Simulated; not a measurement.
# NI2C2, PBE: a self-consistent calculation at fixed positions

Program: an electronic-structure code (development build), plane waves with its own PAW datasets. The cell is a known structure type with other elements put in, then strained and with its atoms displaced. It was generated, and needn't be a real material.

## Input

Lengths are in Å, energies in eV and positions fractional. Keys for the starting density, mixing and convergence are left out.

```yaml
crystal:
  lattice:
    - [-0.042517, 3.874301, 0.015717]
    - [3.836282, -0.040813, 0.110347]
    - [1.652126, 1.88328, -7.853696]
  atoms:
    - { symbol: "N", position: [0.012098, 0.979933, 0.987921] }
    - { symbol: I, position: [0.143115, 0.145446, 0.669992] }
    - { symbol: I, position: [0.835938, 0.887253, 0.315967] }
    - { symbol: C, position: [0.529213, 0.975261, 0.975986] }
    - { symbol: C, position: [0.999089, 0.550844, 0.998192] }
kpoints:
  mp_grid: { grid: [5, 5, 3], shift: [0.0, 0.5, 0.5] }
magnetization:
  spin_polarized: false
scf:
  occupations: { method: gaussian, width: 0.0846 }
  lower_state_search: "off"
hamiltonian:
  pseudopotentials: { kind: paw }
  xc: pbe
basis:
  ecutwfc: 420
```

## Result

- Free energy: -15897.6332 eV per cell, -3179.5266 eV per atom (its zero depends on the PAW datasets)
- Energy extrapolated to zero smearing: -15897.6267 eV per cell
- Valence electrons: 47
- k-points at the start of the run: 38
- Spin: not polarised

Electrons near each atom are the smooth valence density's integral over a sphere (radii in Å: N 1.02, I 1.40, C 1.06). The spheres may overlap, only waves up to 11 Å⁻¹ are summed, and the values aren't ionic charges.

| Atom | Electrons |
|---|---|
| N 1 | 4.60 |
| I 2 | 14.92 |
| I 3 | 14.92 |
| C 4 | 3.03 |
| C 5 | 3.19 |

Long-wave Fourier components of the smooth valence density, as its integral over the cell times exp(-iG·r), in electrons:

| h k l | d, Å | Re | Im |
|---|---|---|---|
| 0 0 1 | 7.906 | -1.88 | 0.32 |
| 0 0 2 | 3.953 | -5.75 | 0.16 |
| 0 1 0 | 3.775 | 20.0 | -0.05 |
| 1 0 0 | 3.770 | 17.3 | 1.10 |
| 1 0 1 | 3.754 | 15.2 | 1.37 |
| 0 1 1 | 3.673 | 11.6 | 1.71 |
| 0 1 -1 | 3.191 | -16.5 | 3.72 |
| 1 0 -1 | 3.135 | -17.2 | -0.21 |
| 1 0 2 | 3.108 | -17.1 | -3.18 |
| 0 1 2 | 3.014 | -17.2 | 2.69 |
| 1 -1 0 | 2.754 | 17.4 | 2.56 |
| 1 1 1 | 2.694 | 16.9 | 0.72 |
| 0 0 3 | 2.635 | 23.8 | 3.85 |
| 1 -1 1 | 2.631 | -5.74 | -1.64 |

This state isn't known to be the ground state.
